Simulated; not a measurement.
# SbNi2Li3O6, LDA with spin-orbit coupling: a self-consistent calculation at fixed positions

Program: an electronic-structure code (development build), plane waves with its own PAW datasets. The cell matches entry 7017668 of the Crystallography Open Database, at 0.971 times its volume per atom.

## Input

Lengths are in Å, energies in eV and positions fractional. Keys for the starting density, mixing and convergence are left out.

```yaml
crystal:
  lattice:
    - [2.566494, 4.440805, 0.0]
    - [2.566494, -4.440805, 0.0]
    - [1.721543, 0.0, -4.809398]
  atoms:
    - { symbol: Sb, position: [0.0, 0.0, 0.0] }
    - { symbol: Ni, position: [0.3337, 0.6663, 0.0] }
    - { symbol: Ni, position: [0.6663, 0.3337, 0.0] }
    - { symbol: Li, position: [0.164, 0.836, 0.5] }
    - { symbol: Li, position: [0.836, 0.164, 0.5] }
    - { symbol: Li, position: [0.5, 0.5, 0.5] }
    - { symbol: O, position: [0.7632, 0.7632, 0.771] }
    - { symbol: O, position: [0.2368, 0.2368, 0.229] }
    - { symbol: O, position: [0.4083, 0.0873, 0.7717] }
    - { symbol: O, position: [0.9127, 0.5917, 0.2283] }
    - { symbol: O, position: [0.5917, 0.9127, 0.2283] }
    - { symbol: O, position: [0.0873, 0.4083, 0.7717] }
kpoints:
  mp_grid: { grid: [4, 4, 4], shift: [0.5, 0.5, 0.0] }
magnetization:
  noncollinear: true
  spin_orbit: true
scf:
  occupations: { method: fermi_dirac }
hamiltonian:
  pseudopotentials: { kind: paw_fr }
  xc: lda
basis:
  ecutwfc: 420
```

## Result

- Free energy: -21823.5976 eV per cell, -1818.6331 eV per atom (its zero depends on the PAW datasets)
- Energy extrapolated to zero smearing: -21823.4046 eV per cell
- Valence electrons: 96
- k-points at the start of the run: 22
- Spin: spinor wavefunctions, with every site's spin moment under 0.01 μB

Electrons near each atom are the smooth valence density's integral over a sphere (radii in Å: Sb 1.40, Ni 1.38, Li 1.40, O 0.95). The spheres may overlap, only waves up to 11 Å⁻¹ are summed, and the values aren't ionic charges.

| Atom | Electrons |
|---|---|
| Sb 1 | 14.18 |
| Ni 2 | 17.99 |
| Ni 3 | 17.99 |
| Li 4 | 3.24 |
| Li 5 | 3.24 |
| Li 6 | 3.29 |
| O 7 | 5.71 |
| O 8 | 5.71 |
| O 9 | 5.69 |
| O 10 | 5.69 |
| O 11 | 5.69 |
| O 12 | 5.69 |

Long-wave Fourier components of the smooth valence density, as the integral over the cell of the density times exp(-iG·r), in electrons:

| h k l | d, Å | Re | Im |
|---|---|---|---|
| 0 0 1 | 4.809 | 40.6 | 0.00 |
| 1 -1 0 | 4.441 | -2.65 | 0.00 |
| 0 1 0 | 4.245 | -3.42 | 0.00 |
| 1 0 0 | 4.245 | -3.42 | 0.00 |
| 0 1 1 | 3.787 | -3.90 | 0.00 |
| 1 0 1 | 3.787 | -3.90 | 0.00 |
| 1 -1 -1 | 3.263 | -4.63 | 0.00 |
| 1 -1 1 | 3.263 | -4.63 | 0.00 |
| 0 1 -1 | 2.798 | -5.41 | 0.00 |
| 1 0 -1 | 2.798 | -5.41 | 0.00 |
| 1 1 1 | 2.528 | 23.2 | 0.00 |
| 1 -2 0 | 2.525 | 27.7 | 0.00 |
| 2 -1 0 | 2.525 | 27.7 | 0.00 |
| 0 1 2 | 2.422 | -5.32 | 0.00 |

A later search on this cell and these settings reached a lower state, so the state above isn't the ground state.
